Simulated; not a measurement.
# P8Mo8Zr7Er, r2SCAN: a self-consistent calculation at fixed positions

Program: an electronic-structure code (development build), plane waves with its own PAW datasets. The cell is a crystal's, with a point defect. It was generated, and needn't be a real material.

## Input

Lengths are in Å, energies in eV and positions fractional. Keys for the starting density, mixing and convergence are left out.

```yaml
crystal:
  lattice:
    - [6.896605, 0.004391, 0.129218]
    - [0.004554, 7.177551, 0.076002]
    - [0.156444, 0.088729, 8.33073]
  atoms:
    - { symbol: P, position: [0.246314, 0.14483, 0.638821] }
    - { symbol: P, position: [0.219258, 0.634047, 0.625291] }
    - { symbol: P, position: [0.252929, 0.370393, 0.141403] }
    - { symbol: P, position: [0.249633, 0.865537, 0.133064] }
    - { symbol: P, position: [0.759108, 0.131632, 0.867861] }
    - { symbol: P, position: [0.761218, 0.625928, 0.849406] }
    - { symbol: P, position: [0.74979, 0.387358, 0.354962] }
    - { symbol: P, position: [0.72566, 0.899901, 0.391079] }
    - { symbol: Mo, position: [0.146646, 0.120544, 0.928223], spin: 2.0 }
    - { symbol: Mo, position: [0.156613, 0.619623, 0.941971], spin: 2.0 }
    - { symbol: Mo, position: [0.354787, 0.381224, 0.445265], spin: 2.0 }
    - { symbol: Mo, position: [0.358147, 0.878873, 0.461107], spin: 2.0 }
    - { symbol: Mo, position: [0.628751, 0.115306, 0.534292], spin: 2.0 }
    - { symbol: Mo, position: [0.610639, 0.628393, 0.556217], spin: 2.0 }
    - { symbol: Mo, position: [0.855534, 0.395683, 0.078097], spin: 2.0 }
    - { symbol: Mo, position: [0.860172, 0.88091, 0.089789], spin: 2.0 }
    - { symbol: Zr, position: [0.03714, 0.119147, 0.317392] }
    - { symbol: Zr, position: [0.029533, 0.631807, 0.315604] }
    - { symbol: Zr, position: [0.442719, 0.373393, 0.864287] }
    - { symbol: Zr, position: [0.478603, 0.862804, 0.838823] }
    - { symbol: Zr, position: [0.543199, 0.116845, 0.186231] }
    - { symbol: Er, position: [0.51487, 0.630776, 0.163976], spin: 3.0 }
    - { symbol: Zr, position: [0.957335, 0.384162, 0.654269] }
    - { symbol: Zr, position: [0.006736, 0.869192, 0.660677] }
kpoints:
  mp_grid: { grid: [3, 3, 2], shift: [0.5, 0.5, 0.5] }
magnetization:
  spin_polarized: true
scf:
  occupations: { method: fermi_dirac }
hamiltonian:
  pseudopotentials: { kind: paw }
  xc: r2scan
basis:
  ecutwfc: 500
```

## Result

- Free energy: -87296.7544 eV per cell, -3637.3648 eV per atom (its zero depends on the PAW datasets)
- Energy extrapolated to zero smearing: -87296.4997 eV per cell
- Valence electrons: 258
- k-points at the start of the run: 9
- Spin: collinear

Electrons near each atom are the smooth valence density's integral over a sphere (radii in Å: P 1.39, Mo 1.40, Zr 1.40, Er 1.40). The spheres may overlap, only waves up to 11 Å⁻¹ are summed, and the values aren't ionic charges. The spin moments are the program's own, from other spheres that don't overlap.

| Atom | Electrons | Spin moment, μB |
|---|---|---|
| P 1 | 5.05 | 0.00 |
| P 2 | 5.28 | 0.00 |
| P 3 | 5.00 | 0.00 |
| P 4 | 5.00 | 0.00 |
| P 5 | 4.65 | 0.00 |
| P 6 | 4.79 | 0.00 |
| P 7 | 5.01 | 0.00 |
| P 8 | 5.50 | 0.00 |
| Mo 9 | 12.67 | -0.01 |
| Mo 10 | 12.76 | -0.01 |
| Mo 11 | 12.76 | -0.01 |
| Mo 12 | 12.91 | -0.01 |
| Mo 13 | 13.05 | 0.00 |
| Mo 14 | 12.73 | -0.01 |
| Mo 15 | 12.71 | -0.01 |
| Mo 16 | 12.64 | -0.02 |
| Zr 17 | 10.07 | 0.00 |
| Zr 18 | 10.12 | 0.00 |
| Zr 19 | 10.13 | 0.00 |
| Zr 20 | 10.05 | 0.00 |
| Zr 21 | 10.12 | 0.00 |
| Er 22 | 20.18 | 2.94 |
| Zr 23 | 10.07 | 0.00 |
| Zr 24 | 10.29 | 0.00 |

Long-wave Fourier components of the smooth valence density, as the integral over the cell of the density times exp(-iG·r), in electrons:

| h k l | d, Å | Re | Im |
|---|---|---|---|
| 0 0 1 | 8.325 | 2.84 | -14.7 |
| 0 1 0 | 7.176 | -7.00 | 10.8 |
| 1 0 0 | 6.893 | -12.1 | -5.80 |
| 0 1 1 | 5.493 | -3.18 | 7.87 |
| 1 0 1 | 5.410 | 21.2 | 6.93 |
| 0 1 -1 | 5.379 | -11.2 | -1.31 |
| 1 0 -1 | 5.214 | 4.44 | -7.69 |
| 1 1 0 | 4.973 | 6.51 | -6.93 |
| 1 -1 0 | 4.970 | 4.81 | 8.68 |
| 1 1 1 | 4.350 | 2.94 | -8.53 |
| 1 -1 1 | 4.290 | 12.6 | -1.24 |
| 1 -1 -1 | 4.244 | 1.39 | 8.35 |
| 1 1 -1 | 4.193 | 4.54 | 2.22 |
| 0 0 2 | 4.162 | 19.2 | -11.4 |

This state isn't known to be the ground state. An open f shell has many self-consistent states, and a run often ends in a higher one.
